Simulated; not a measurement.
# Y4As4, PBEsol: a self-consistent calculation at fixed positions

Program: an electronic-structure code (development build), plane waves with its own PAW datasets. The cell is a known structure type with other elements put in, at an estimated volume, with no exact symmetry. It was generated, and needn't be a real material.

## Input

Lengths are in Å, energies in eV and positions fractional. Keys for the starting density, mixing and convergence are left out.

```yaml
crystal:
  lattice:
    - [2.04939109, 3.55031167, -0.00025801]
    - [-2.05007879, 3.55070861, -0.00016175]
    - [-0.00032549, -0.00081868, 13.86325492]
  atoms:
    - { symbol: "Y", position: [0.33067, 0.286806, 0.128752] }
    - { symbol: "Y", position: [0.671414, 0.704685, 0.613678] }
    - { symbol: "Y", position: [0.307966, 0.37529, 0.383429] }
    - { symbol: "Y", position: [0.657242, 0.651278, 0.888631] }
    - { symbol: As, position: [0.029181, 0.022289, 0.993883] }
    - { symbol: As, position: [0.991632, 0.977181, 0.49717] }
    - { symbol: As, position: [0.651606, 0.662606, 0.253585] }
    - { symbol: As, position: [0.378699, 0.291851, 0.74457] }
kpoints:
  mp_grid: { grid: [5, 5, 2], shift: [0.0, 0.0, 0.5] }
magnetization:
  spin_polarized: false
scf:
  occupations: { method: fermi_dirac, width: 0.0227 }
  lower_state_search: "off"
hamiltonian:
  pseudopotentials: { kind: paw }
  xc: pbesol
basis:
  ecutwfc: 420
```

## Result

- Free energy: -34443.4602 eV per cell, -4305.4325 eV per atom (its zero depends on the PAW datasets)
- Energy extrapolated to zero smearing: -34443.4584 eV per cell
- Valence electrons: 104
- k-points at the start of the run: 25
- Spin: not polarised

Electrons near each atom are the smooth valence density's integral over a sphere (radii in Å: Y 1.40, As 1.40). The spheres may overlap, only waves up to 11 Å⁻¹ are summed, and the values aren't ionic charges.

| Atom | Electrons |
|---|---|
| Y 1 | 8.84 |
| Y 2 | 8.90 |
| Y 3 | 8.90 |
| Y 4 | 8.89 |
| As 5 | 14.31 |
| As 6 | 14.34 |
| As 7 | 14.19 |
| As 8 | 14.08 |

Long-wave Fourier components of the smooth valence density, as its integral over the cell times exp(-iG·r), in electrons:

| h k l | d, Å | Re | Im |
|---|---|---|---|
| 0 0 1 | 13.863 | -1.31 | -0.67 |
| 0 0 2 | 6.932 | 3.34 | 1.16 |
| 0 0 3 | 4.621 | 1.09 | 2.64 |
| 0 1 0 | 3.551 | 2.31 | -0.61 |
| 1 1 0 | 3.550 | -1.90 | -2.19 |
| 1 0 0 | 3.550 | -3.97 | -0.64 |
| 0 0 4 | 3.466 | 20.6 | 5.21 |
| 0 1 -1 | 3.440 | -5.00 | -8.15 |
| 1 1 -1 | 3.440 | 6.84 | -8.17 |
| 0 1 1 | 3.440 | 7.09 | -0.86 |
| 1 1 1 | 3.439 | -6.33 | -8.30 |
| 1 0 -1 | 3.439 | -2.90 | -0.35 |
| 1 0 1 | 3.439 | 1.75 | -3.97 |
| 1 1 -2 | 3.160 | 27.1 | -7.01 |

This state isn't known to be the ground state.
